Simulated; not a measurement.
# Hg3Pd3Tl3, r2SCAN: a self-consistent calculation at fixed positions

Program: an electronic-structure code (development build), plane waves with its own PAW datasets. The cell is a known structure type with other elements put in, at an estimated volume. It was generated, and needn't be a real material.

## Input

Lengths are in Å, energies in eV and positions fractional. Keys for the starting density, mixing and convergence are left out.

```yaml
crystal:
  lattice:
    - [3.858428, 6.682994, 0.0]
    - [-3.858428, 6.682994, 0.0]
    - [0.0, 0.0, 3.897917]
  atoms:
    - { symbol: Hg, position: [0.585, 0.415, 0.5] }
    - { symbol: Hg, position: [0.415, 0.0, 0.5] }
    - { symbol: Hg, position: [0.0, 0.585, 0.5] }
    - { symbol: Pd, position: [0.0, 0.0, 0.5] }
    - { symbol: Pd, position: [0.3333, 0.3334, 0.0] }
    - { symbol: Pd, position: [0.6667, 0.6666, 0.0] }
    - { symbol: Tl, position: [0.245, 0.755, 0.0] }
    - { symbol: Tl, position: [0.755, 0.0, 0.0] }
    - { symbol: Tl, position: [0.0, 0.245, 0.0] }
kpoints:
  mp_grid: { grid: [3, 3, 5], shift: [0.0, 0.0, 0.5] }
magnetization:
  spin_polarized: false
scf:
  occupations: { method: fermi_dirac }
  lower_state_search: "off"
hamiltonian:
  pseudopotentials: { kind: paw }
  xc: r2scan
basis:
  ecutwfc: 500
```

## Result

- Free energy: -96816.7193 eV per cell, -10757.4133 eV per atom (its zero depends on the PAW datasets)
- Energy extrapolated to zero smearing: -96816.6431 eV per cell
- Valence electrons: 153
- k-points at the start of the run: 12
- Spin: not polarised

Electrons near each atom are the smooth valence density's integral over a sphere (radii in Å: Hg 1.40, Pd 1.40, Tl 1.40). The spheres may overlap, only waves up to 11 Å⁻¹ are summed, and the values aren't ionic charges.

| Atom | Electrons |
|---|---|
| Hg 1 | 18.53 |
| Hg 2 | 18.53 |
| Hg 3 | 18.53 |
| Pd 4 | 17.46 |
| Pd 5 | 17.13 |
| Pd 6 | 17.13 |
| Tl 7 | 11.34 |
| Tl 8 | 11.34 |
| Tl 9 | 11.34 |

Long-wave Fourier components of the smooth valence density, as its integral over the cell times exp(-iG·r), in electrons:

| h k l | d, Å | Re | Im |
|---|---|---|---|
| 1 0 0 | 6.683 | -1.09 | 0.00 |
| 1 1 0 | 6.683 | -1.09 | 0.00 |
| 0 1 0 | 6.683 | -1.11 | 0.00 |
| 0 0 1 | 3.898 | -4.93 | 0.00 |
| 2 1 0 | 3.858 | 14.8 | 11.4 |
| 1 2 0 | 3.858 | 14.8 | -11.4 |
| 1 -1 0 | 3.858 | 14.8 | -11.4 |
| 1 0 1 | 3.367 | -7.32 | 0.00 |
| 1 0 -1 | 3.367 | -7.32 | 0.00 |
| 1 1 1 | 3.367 | -7.32 | 0.00 |
| 1 1 -1 | 3.367 | -7.32 | 0.00 |
| 0 1 1 | 3.367 | -7.34 | 0.00 |
| 0 1 -1 | 3.367 | -7.34 | 0.00 |
| 2 0 0 | 3.341 | 19.0 | 0.00 |

This state isn't known to be the ground state.
